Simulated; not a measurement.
# O12Re4, revPBE: a self-consistent calculation at fixed positions

Program: an electronic-structure code (development build), plane waves with its own PAW datasets. The cell matches entry 1523942 of the Crystallography Open Database, at 1.030 times its volume per atom.

## Input

Lengths are in Å, energies in eV and positions fractional. Keys for the starting density, mixing and convergence are left out.

```yaml
crystal:
  lattice:
    - [-3.74834, 3.74834, 3.74834]
    - [3.74834, -3.74834, 3.74834]
    - [3.74834, 3.74834, -3.74834]
  atoms:
    - { symbol: O, position: [0.498, 0.273, 0.225] }
    - { symbol: O, position: [0.048, 0.273, 0.775] }
    - { symbol: O, position: [0.502, 0.727, 0.775] }
    - { symbol: O, position: [0.952, 0.727, 0.225] }
    - { symbol: O, position: [0.225, 0.498, 0.273] }
    - { symbol: O, position: [0.775, 0.048, 0.273] }
    - { symbol: O, position: [0.775, 0.502, 0.727] }
    - { symbol: O, position: [0.225, 0.952, 0.727] }
    - { symbol: O, position: [0.273, 0.225, 0.498] }
    - { symbol: O, position: [0.273, 0.775, 0.048] }
    - { symbol: O, position: [0.727, 0.775, 0.502] }
    - { symbol: O, position: [0.727, 0.225, 0.952] }
    - { symbol: Re, position: [0.5, 0.5, 0.5] }
    - { symbol: Re, position: [0.0, 0.0, 0.5] }
    - { symbol: Re, position: [0.5, 0.0, 0.0] }
    - { symbol: Re, position: [0.0, 0.5, 0.0] }
kpoints:
  mp_grid: { grid: [4, 4, 4], shift: [0.0, 0.0, 0.0] }
magnetization:
  spin_polarized: false
scf:
  occupations: { method: fermi_dirac, width: 0.0701 }
  lower_state_search: "off"
hamiltonian:
  pseudopotentials: { kind: paw }
  xc: revpbe
basis:
  ecutwfc: 420
```

## Result

- Free energy: -50330.6977 eV per cell, -3145.6686 eV per atom (its zero depends on the PAW datasets)
- Energy extrapolated to zero smearing: -50330.6504 eV per cell
- Valence electrons: 132
- k-points at the start of the run: 8
- Spin: not polarised

Electrons near each atom are the smooth valence density's integral over a sphere (radii in Å: O 0.95, Re 1.40). The spheres may overlap, only waves up to 11 Å⁻¹ are summed, and the values aren't ionic charges.

| Atom | Electrons |
|---|---|
| O 1 | 5.79 |
| O 2 | 5.79 |
| O 3 | 5.79 |
| O 4 | 5.79 |
| O 5 | 5.79 |
| O 6 | 5.79 |
| O 7 | 5.79 |
| O 8 | 5.79 |
| O 9 | 5.79 |
| O 10 | 5.79 |
| O 11 | 5.79 |
| O 12 | 5.79 |
| Re 13 | 14.80 |
| Re 14 | 14.80 |
| Re 15 | 14.80 |
| Re 16 | 14.80 |

Long-wave Fourier components of the smooth valence density, as the integral over the cell of the density times exp(-iG·r), in electrons:

| h k l | d, Å | Re | Im |
|---|---|---|---|
| 0 0 1 | 5.301 | -0.22 | 0.00 |
| 0 1 0 | 5.301 | -0.22 | 0.00 |
| 0 1 -1 | 5.301 | -0.22 | 0.00 |
| 1 0 0 | 5.301 | -0.22 | 0.00 |
| 1 0 -1 | 5.301 | -0.22 | 0.00 |
| 1 -1 0 | 5.301 | -0.22 | 0.00 |
| 1 1 -1 | 3.748 | -56.6 | 0.00 |
| 1 -1 1 | 3.748 | -56.6 | 0.00 |
| 1 -1 -1 | 3.748 | -56.6 | 0.00 |
| 0 1 1 | 3.061 | -0.65 | 0.00 |
| 0 1 -2 | 3.061 | -0.65 | 0.00 |
| 0 2 -1 | 3.061 | -0.65 | 0.00 |
| 1 0 1 | 3.061 | -0.65 | 0.00 |
| 1 0 -2 | 3.061 | -0.65 | 0.00 |

This state isn't known to be the ground state.
